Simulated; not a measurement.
# Zr2Ce2O2, r2SCAN +U: a self-consistent calculation at fixed positions

Program: an electronic-structure code (development build), plane waves with its own PAW datasets. The cell is a known structure type with other elements put in, then strained and with its atoms displaced. It was generated, and needn't be a real material.

## Input

Lengths are in Å, energies in eV and positions fractional. Keys for the starting density, mixing and convergence are left out.

```yaml
crystal:
  lattice:
    - [3.859703, -0.012585, 0.002841]
    - [-0.012585, 3.879035, -0.001117]
    - [0.004765, -0.001873, 6.477758]
  atoms:
    - { symbol: Zr, position: [0.276516, 0.216889, 0.612807], spin: 0.0 }
    - { symbol: Zr, position: [0.763927, 0.76734, 0.396642], spin: 0.0 }
    - { symbol: Ce, position: [0.228801, 0.259978, 0.170698], spin: 1.0 }
    - { symbol: Ce, position: [0.760255, 0.774759, 0.854849], spin: -1.0 }
    - { symbol: O, position: [0.279474, 0.779311, 0.018817], spin: 0.0 }
    - { symbol: O, position: [0.709411, 0.312679, 0.004707], spin: 0.0 }
kpoints:
  mp_grid: { grid: [5, 5, 3], shift: [0.5, 0.5, 0.0] }
magnetization:
  spin_polarized: true
scf:
  occupations: { method: fermi_dirac, width: 0.0121 }
hamiltonian:
  pseudopotentials: { kind: paw }
  xc: r2scan
  hubbard:
    projectors: all-electron-ortho-atomic
    sites: [{ species: Ce, l: f, u_eff: 6.34 }]
    double_counting: amf
basis:
  ecutwfc: 500
```

## Result

- Free energy: -22711.0222 eV per cell, -3785.1704 eV per atom (its zero depends on the PAW datasets)
- Energy extrapolated to zero smearing: -22711.0215 eV per cell
- Valence electrons: 60
- k-points at the start of the run: 38
- Spin: collinear
- Total spin moment of the cell: about 0.1 μB

Electrons near each atom are the smooth valence density's integral over a sphere (radii in Å: Zr 1.40, Ce 1.40, O 0.95). The spheres may overlap, only waves up to 11 Å⁻¹ are summed, and the values aren't ionic charges. The spin moments are the program's own, from other spheres that don't overlap.

| Atom | Electrons | Spin moment, μB |
|---|---|---|
| Zr 1 | 10.31 | 0.34 |
| Zr 2 | 10.32 | -0.30 |
| Ce 3 | 10.02 | 0.86 |
| Ce 4 | 10.04 | -0.85 |
| O 5 | 5.91 | 0.00 |
| O 6 | 5.92 | 0.01 |

Long-wave Fourier components of the smooth valence density, as its integral over the cell times exp(-iG·r), in electrons:

| h k l | d, Å | Re | Im |
|---|---|---|---|
| 0 0 1 | 6.478 | 5.78 | -1.20 |
| 0 1 0 | 3.879 | 2.05 | 0.38 |
| 1 0 0 | 3.860 | -1.51 | 0.04 |
| 0 1 -1 | 3.329 | -1.67 | -0.73 |
| 0 1 1 | 3.327 | -2.87 | 2.00 |
| 1 0 1 | 3.318 | -2.47 | -0.84 |
| 1 0 -1 | 3.314 | 0.30 | 1.71 |
| 0 0 2 | 3.239 | 8.32 | -0.92 |
| 1 -1 0 | 2.745 | 10.5 | -3.27 |
| 1 1 0 | 2.727 | -10.0 | -0.71 |
| 1 -1 1 | 2.529 | -9.19 | -0.34 |
| 1 -1 -1 | 2.526 | -11.9 | -0.96 |
| 1 1 1 | 2.514 | 10.9 | -2.68 |
| 1 1 -1 | 2.513 | 11.5 | -1.73 |

A later search on this cell and these settings reached a state 2.6 meV per atom lower, so the state above isn't the ground state. An open f shell has many self-consistent states, and a run often ends in a higher one.
